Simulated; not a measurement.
# Ba4I4F4, PBE: a self-consistent calculation at fixed positions

Program: an electronic-structure code (development build), plane waves with its own PAW datasets. The cell is a crystal's, with a point defect. It was generated, and needn't be a real material.

## Input

Lengths are in Å, energies in eV and positions fractional. Keys for the starting density, mixing and convergence are left out.

```yaml
crystal:
  lattice:
    - [4.682319, -0.022292, -7.850066]
    - [0.004143, 4.504593, 0.015452]
    - [4.649177, 0.030578, 7.830693]
  atoms:
    - { symbol: Ba, position: [0.047059, 0.240343, 0.215517] }
    - { symbol: I, position: [0.536741, 0.243992, 0.710736] }
    - { symbol: Ba, position: [0.465086, 0.756517, 0.294033] }
    - { symbol: Ba, position: [0.956283, 0.753869, 0.776594] }
    - { symbol: I, position: [0.298735, 0.250196, 0.956086] }
    - { symbol: I, position: [0.796556, 0.242021, 0.450562] }
    - { symbol: I, position: [0.205884, 0.754451, 0.553605] }
    - { symbol: Ba, position: [0.699023, 0.764063, 0.049022] }
    - { symbol: F, position: [0.37577, 0.252511, 0.372224] }
    - { symbol: F, position: [0.880218, 0.248887, 0.879503] }
    - { symbol: F, position: [0.124214, 0.74881, 0.125552] }
    - { symbol: F, position: [0.624196, 0.74213, 0.624445] }
kpoints:
  mp_grid: { grid: [3, 4, 3], shift: [0.5, 0.0, 0.5] }
magnetization:
  spin_polarized: false
scf:
  occupations: { method: fermi_dirac }
  lower_state_search: "off"
hamiltonian:
  pseudopotentials: { kind: paw }
  xc: pbe
basis:
  ecutwfc: 420
```

## Result

- Free energy: -57098.8233 eV per cell, -4758.2353 eV per atom (its zero depends on the PAW datasets)
- Energy extrapolated to zero smearing: -57098.7955 eV per cell
- Valence electrons: 136
- k-points at the start of the run: 19
- Spin: not polarised

Electrons near each atom are the smooth valence density's integral over a sphere (radii in Å: Ba 1.40, I 1.40, F 0.96). The spheres may overlap, only waves up to 11 Å⁻¹ are summed, and the values aren't ionic charges.

| Atom | Electrons |
|---|---|
| Ba 1 | 7.38 |
| I 2 | 15.08 |
| Ba 3 | 7.37 |
| Ba 4 | 7.36 |
| I 5 | 15.15 |
| I 6 | 15.15 |
| I 7 | 15.12 |
| Ba 8 | 7.35 |
| F 9 | 6.69 |
| F 10 | 6.69 |
| F 11 | 6.70 |
| F 12 | 6.68 |

Long-wave Fourier components of the smooth valence density, as the integral over the cell of the density times exp(-iG·r), in electrons:

| h k l | d, Å | Re | Im |
|---|---|---|---|
| 1 0 0 | 8.034 | -5.97 | -5.86 |
| 0 0 1 | 8.004 | -9.73 | 9.45 |
| 1 0 -1 | 7.840 | 14.7 | -0.15 |
| 1 0 1 | 4.666 | 0.10 | -15.1 |
| 2 0 -1 | 4.568 | 0.44 | -0.44 |
| 1 0 -2 | 4.552 | 12.1 | -8.70 |
| 0 1 0 | 4.505 | 2.37 | -15.1 |
| 2 0 0 | 4.017 | -10.1 | 0.61 |
| 0 0 2 | 4.002 | 9.80 | -0.34 |
| 0 1 1 | 3.934 | 3.42 | -6.36 |
| 1 -1 0 | 3.932 | -7.98 | -8.40 |
| 1 1 0 | 3.926 | 8.34 | 9.66 |
| 2 0 -2 | 3.920 | -6.15 | 12.1 |
| 1 -1 -1 | 3.917 | 9.59 | 0.37 |

This state isn't known to be the ground state.
